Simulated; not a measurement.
# I4Cd2, a composed functional: a self-consistent calculation at fixed positions

Program: an electronic-structure code (development build), plane waves with its own PAW datasets. The cell is a crystal's, with a point defect. It was generated, and needn't be a real material.

## Input

Lengths are in Å, energies in eV and positions fractional. Keys for the starting density, mixing and convergence are left out.

```yaml
crystal:
  lattice:
    - [4.367345, 0.043798, -0.008918]
    - [-2.145742, 3.721234, 0.017402]
    - [-0.028752, 0.048184, 13.804103]
  atoms:
    - { symbol: I, position: [0.327926, 0.673533, 4.7e-05] }
    - { symbol: Cd, position: [0.694464, 0.371945, 0.503255] }
    - { symbol: I, position: [0.345593, 0.694422, 0.369173] }
    - { symbol: I, position: [0.635784, 0.347841, 0.870835] }
    - { symbol: Cd, position: [0.983242, 0.962522, 0.618691] }
    - { symbol: I, position: [0.030943, 0.029371, 0.123288] }
kpoints:
  mp_grid: { grid: [5, 5, 2], shift: [0.0, 0.0, 0.0] }
magnetization:
  spin_polarized: false
scf:
  occupations: { method: cold, width: 0.0713 }
  lower_state_search: "off"
hamiltonian:
  pseudopotentials: { kind: paw }
  xc: { exchange: { b88: 0.18, slater: 0.82 }, correlation: pbe }
basis:
  ecutwfc: 420
```

## Result

- Free energy: -45553.1604 eV per cell, -7592.1934 eV per atom (its zero depends on the PAW datasets)
- Energy extrapolated to zero smearing: -45553.1586 eV per cell
- Valence electrons: 108
- k-points at the start of the run: 26
- Spin: not polarised

Electrons near each atom are the smooth valence density's integral over a sphere (radii in Å: I 1.40, Cd 1.40). The spheres may overlap, only waves up to 11 Å⁻¹ are summed, and the values aren't ionic charges.

| Atom | Electrons |
|---|---|
| I 1 | 14.98 |
| Cd 2 | 18.61 |
| I 3 | 14.99 |
| I 4 | 14.99 |
| Cd 5 | 18.58 |
| I 6 | 14.99 |

Long-wave Fourier components of the smooth valence density, as its integral over the cell times exp(-iG·r), in electrons:

| h k l | d, Å | Re | Im |
|---|---|---|---|
| 0 0 1 | 13.804 | -5.50 | 1.97 |
| 0 0 2 | 6.902 | 33.2 | -3.85 |
| 0 0 3 | 4.601 | -1.92 | 4.73 |
| 1 0 0 | 3.805 | 1.44 | 2.30 |
| 0 1 0 | 3.743 | -0.48 | 2.32 |
| 1 -1 0 | 3.739 | 3.87 | -7.91 |
| 1 0 -1 | 3.669 | 12.5 | -15.9 |
| 1 0 1 | 3.668 | -20.3 | -13.2 |
| 0 1 1 | 3.619 | 11.9 | 2.64 |
| 1 -1 -1 | 3.615 | -16.4 | 5.30 |
| 0 1 -1 | 3.606 | -10.6 | 3.20 |
| 1 -1 1 | 3.603 | 16.7 | 14.8 |
| 0 0 4 | 3.451 | -22.3 | -6.96 |
| 1 0 -2 | 3.333 | -8.54 | 42.1 |

This state isn't known to be the ground state.
